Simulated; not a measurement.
# P2Eu2Au2, PBE: a self-consistent calculation at fixed positions

Program: an electronic-structure code (development build), plane waves with its own PAW datasets. The cell is strained, with displaced atoms. It was generated, and needn't be a real material.

## Input

Lengths are in Å, energies in eV and positions fractional. Keys for the starting density, mixing and convergence are left out.

```yaml
crystal:
  lattice:
    - [4.394677, 0.015905, -0.00697]
    - [-2.183564, 3.792068, -0.000276]
    - [-0.013346, -0.008317, 8.348988]
  atoms:
    - { symbol: P, position: [0.279606, 0.4828, 0.237951] }
    - { symbol: P, position: [0.731068, 0.435334, 0.738251] }
    - { symbol: Eu, position: [0.099327, 0.026976, 0.029322] }
    - { symbol: Eu, position: [0.984573, 0.93682, 0.492485] }
    - { symbol: Au, position: [0.362229, 0.686876, 0.75052] }
    - { symbol: Au, position: [0.655252, 0.314463, 0.241606] }
kpoints:
  mp_grid: { grid: [5, 5, 2], shift: [0.0, 0.0, 0.0] }
magnetization:
  spin_polarized: false
scf:
  occupations: { method: fermi_dirac }
  lower_state_search: "off"
hamiltonian:
  pseudopotentials: { kind: paw }
  xc: pbe
basis:
  ecutwfc: 420
```

## Result

- Free energy: -45333.2152 eV per cell, -7555.5359 eV per atom (its zero depends on the PAW datasets)
- Energy extrapolated to zero smearing: -45332.3616 eV per cell
- Valence electrons: 82
- k-points at the start of the run: 26
- Spin: not polarised

Electrons near each atom are the smooth valence density's integral over a sphere (radii in Å: P 1.39, Eu 1.40, Au 1.40). The spheres may overlap, only waves up to 11 Å⁻¹ are summed, and the values aren't ionic charges.

| Atom | Electrons |
|---|---|
| P 1 | 5.18 |
| P 2 | 4.61 |
| Eu 3 | 14.87 |
| Eu 4 | 14.72 |
| Au 5 | 17.96 |
| Au 6 | 18.22 |

Long-wave Fourier components of the smooth valence density, as its integral over the cell times exp(-iG·r), in electrons:

| h k l | d, Å | Re | Im |
|---|---|---|---|
| 0 0 1 | 8.349 | 0.77 | -3.54 |
| 0 0 2 | 4.175 | -11.5 | -5.67 |
| 1 0 0 | 3.816 | 3.20 | -4.77 |
| 0 1 0 | 3.800 | 5.94 | 1.17 |
| 1 -1 0 | 3.792 | 7.62 | -7.74 |
| 1 0 -1 | 3.476 | -17.5 | -3.99 |
| 1 0 1 | 3.466 | 12.4 | -10.3 |
| 0 1 -1 | 3.461 | 23.9 | -4.39 |
| 0 1 1 | 3.456 | -23.4 | -8.75 |
| 1 -1 -1 | 3.455 | 18.1 | 0.90 |
| 1 -1 1 | 3.451 | -20.2 | -4.20 |
| 1 0 -2 | 2.822 | 30.7 | -3.56 |
| 0 1 -2 | 2.813 | 30.1 | 4.23 |
| 1 0 2 | 2.811 | 28.5 | -5.82 |

This state isn't known to be the ground state.
